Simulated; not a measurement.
# CsEuCl3, LDA: a self-consistent calculation at fixed positions

Program: an electronic-structure code (development build), plane waves with its own PAW datasets. The cell matches entry 2101581 of the Crystallography Open Database, at 1.044 times its volume per atom.

## Input

Lengths are in Å, energies in eV and positions fractional. Keys for the starting density, mixing and convergence are left out.

```yaml
crystal:
  lattice:
    - [5.66893408, 0.0, 0.0]
    - [0.0, 5.66893408, 0.0]
    - [0.0, 0.0, 5.70038307]
  atoms:
    - { symbol: Cs, position: [0.0, 0.0, 0.0] }
    - { symbol: Eu, position: [0.5, 0.5, 0.512] }
    - { symbol: Cl, position: [0.5, 0.5, 0.974] }
    - { symbol: Cl, position: [0.0, 0.5, 0.5] }
    - { symbol: Cl, position: [0.5, 0.0, 0.5] }
kpoints:
  mp_grid: { grid: [3, 3, 3], shift: [0.0, 0.0, 0.0] }
magnetization:
  spin_polarized: false
scf:
  occupations: { method: fermi_dirac, width: 0.0127 }
  lower_state_search: "off"
hamiltonian:
  pseudopotentials: { kind: paw }
  xc: lda
basis:
  ecutwfc: 420
```

## Result

- Free energy: -17206.1444 eV per cell, -3441.2289 eV per atom (its zero depends on the PAW datasets)
- Energy extrapolated to zero smearing: -17206.1120 eV per cell
- Valence electrons: 47
- k-points at the start of the run: 6
- Spin: not polarised

Electrons near each atom are the smooth valence density's integral over a sphere (radii in Å: Cs 1.40, Eu 1.40, Cl 1.28). The spheres may overlap, only waves up to 11 Å⁻¹ are summed, and the values aren't ionic charges.

| Atom | Electrons |
|---|---|
| Cs 1 | 6.65 |
| Eu 2 | 14.80 |
| Cl 3 | 6.20 |
| Cl 4 | 6.18 |
| Cl 5 | 6.18 |

Long-wave Fourier components of the smooth valence density, as its integral over the cell times exp(-iG·r), in electrons:

| h k l | d, Å | Re | Im |
|---|---|---|---|
| 0 0 1 | 5.700 | -13.6 | 2.04 |
| 0 1 0 | 5.669 | -13.5 | 0.00 |
| 1 0 0 | 5.669 | -13.5 | 0.00 |
| 0 1 1 | 4.020 | 11.8 | -1.72 |
| 0 1 -1 | 4.020 | 11.8 | 1.72 |
| 1 0 1 | 4.020 | 11.8 | -1.72 |
| 1 0 -1 | 4.020 | 11.8 | 1.72 |
| 1 1 0 | 4.008 | 11.7 | 0.00 |
| 1 -1 0 | 4.008 | 11.7 | 0.00 |
| 1 1 1 | 3.279 | 4.91 | 1.45 |
| 1 1 -1 | 3.279 | 4.91 | -1.45 |
| 1 -1 1 | 3.279 | 4.91 | 1.45 |
| 1 -1 -1 | 3.279 | 4.91 | -1.45 |
| 0 0 2 | 2.850 | 21.5 | -0.32 |

This state isn't known to be the ground state.
